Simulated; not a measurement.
# Ir3Lu4Si4, PBE: a self-consistent calculation at fixed positions

Program: an electronic-structure code (development build), plane waves with its own PAW datasets. The cell is a crystal's, with a point defect. It was generated, and needn't be a real material.

## Input

Lengths are in Å, energies in eV and positions fractional. Keys for the starting density, mixing and convergence are left out.

```yaml
crystal:
  lattice:
    - [6.850021, 0.02714, -0.00786]
    - [0.016877, 4.160648, -0.008251]
    - [-0.00879, -0.01484, 7.533041]
  atoms:
    - { symbol: Ir, position: [0.327263, 0.284349, 0.426065] }
    - { symbol: Ir, position: [0.191294, 0.729368, 0.934646] }
    - { symbol: Ir, position: [0.793146, 0.294471, 0.060816] }
    - { symbol: Lu, position: [0.952643, 0.260301, 0.682509] }
    - { symbol: Lu, position: [0.511355, 0.741628, 0.219587] }
    - { symbol: Lu, position: [0.474224, 0.308269, 0.809977] }
    - { symbol: Lu, position: [0.011937, 0.742492, 0.343558] }
    - { symbol: Si, position: [0.209686, 0.250392, 0.091339] }
    - { symbol: Si, position: [0.289921, 0.75108, 0.616138] }
    - { symbol: Si, position: [0.706975, 0.278419, 0.423569] }
    - { symbol: Si, position: [0.808494, 0.678784, 0.87963] }
kpoints:
  mp_grid: { grid: [3, 4, 3], shift: [0.5, 0.0, 0.0] }
magnetization:
  spin_polarized: false
scf:
  occupations: { method: fermi_dirac }
  lower_state_search: "off"
hamiltonian:
  pseudopotentials: { kind: paw }
  xc: pbe
basis:
  ecutwfc: 420
```

## Result

- Free energy: -97285.5223 eV per cell, -8844.1384 eV per atom (its zero depends on the PAW datasets)
- Energy extrapolated to zero smearing: -97285.4020 eV per cell
- Valence electrons: 167
- k-points at the start of the run: 19
- Spin: not polarised

Electrons near each atom are the smooth valence density's integral over a sphere (radii in Å: Ir 1.40, Lu 1.40, Si 1.40). The spheres may overlap, only waves up to 11 Å⁻¹ are summed, and the values aren't ionic charges.

| Atom | Electrons |
|---|---|
| Ir 1 | 16.09 |
| Ir 2 | 16.16 |
| Ir 3 | 16.12 |
| Lu 4 | 23.07 |
| Lu 5 | 22.95 |
| Lu 6 | 23.02 |
| Lu 7 | 22.88 |
| Si 8 | 3.64 |
| Si 9 | 3.61 |
| Si 10 | 3.43 |
| Si 11 | 3.96 |

Long-wave Fourier components of the smooth valence density, as its integral over the cell times exp(-iG·r), in electrons:

| h k l | d, Å | Re | Im |
|---|---|---|---|
| 0 0 1 | 7.533 | 5.03 | -4.77 |
| 1 0 0 | 6.850 | 2.02 | -10.2 |
| 1 0 -1 | 5.074 | -18.0 | 2.22 |
| 1 0 1 | 5.062 | -13.7 | 14.2 |
| 0 1 0 | 4.160 | -19.9 | -11.0 |
| 0 0 2 | 3.767 | -25.9 | 19.4 |
| 0 1 -1 | 3.648 | -54.5 | 9.09 |
| 0 1 1 | 3.636 | 46.1 | 0.37 |
| 1 1 0 | 3.569 | 19.6 | 6.14 |
| 1 -1 0 | 3.543 | -9.17 | -5.61 |
| 2 0 0 | 3.425 | 39.8 | 18.6 |
| 1 0 -2 | 3.304 | -12.2 | -2.19 |
| 1 0 2 | 3.297 | 38.2 | -11.7 |
| 1 1 -1 | 3.231 | 23.5 | -17.6 |

This state isn't known to be the ground state.
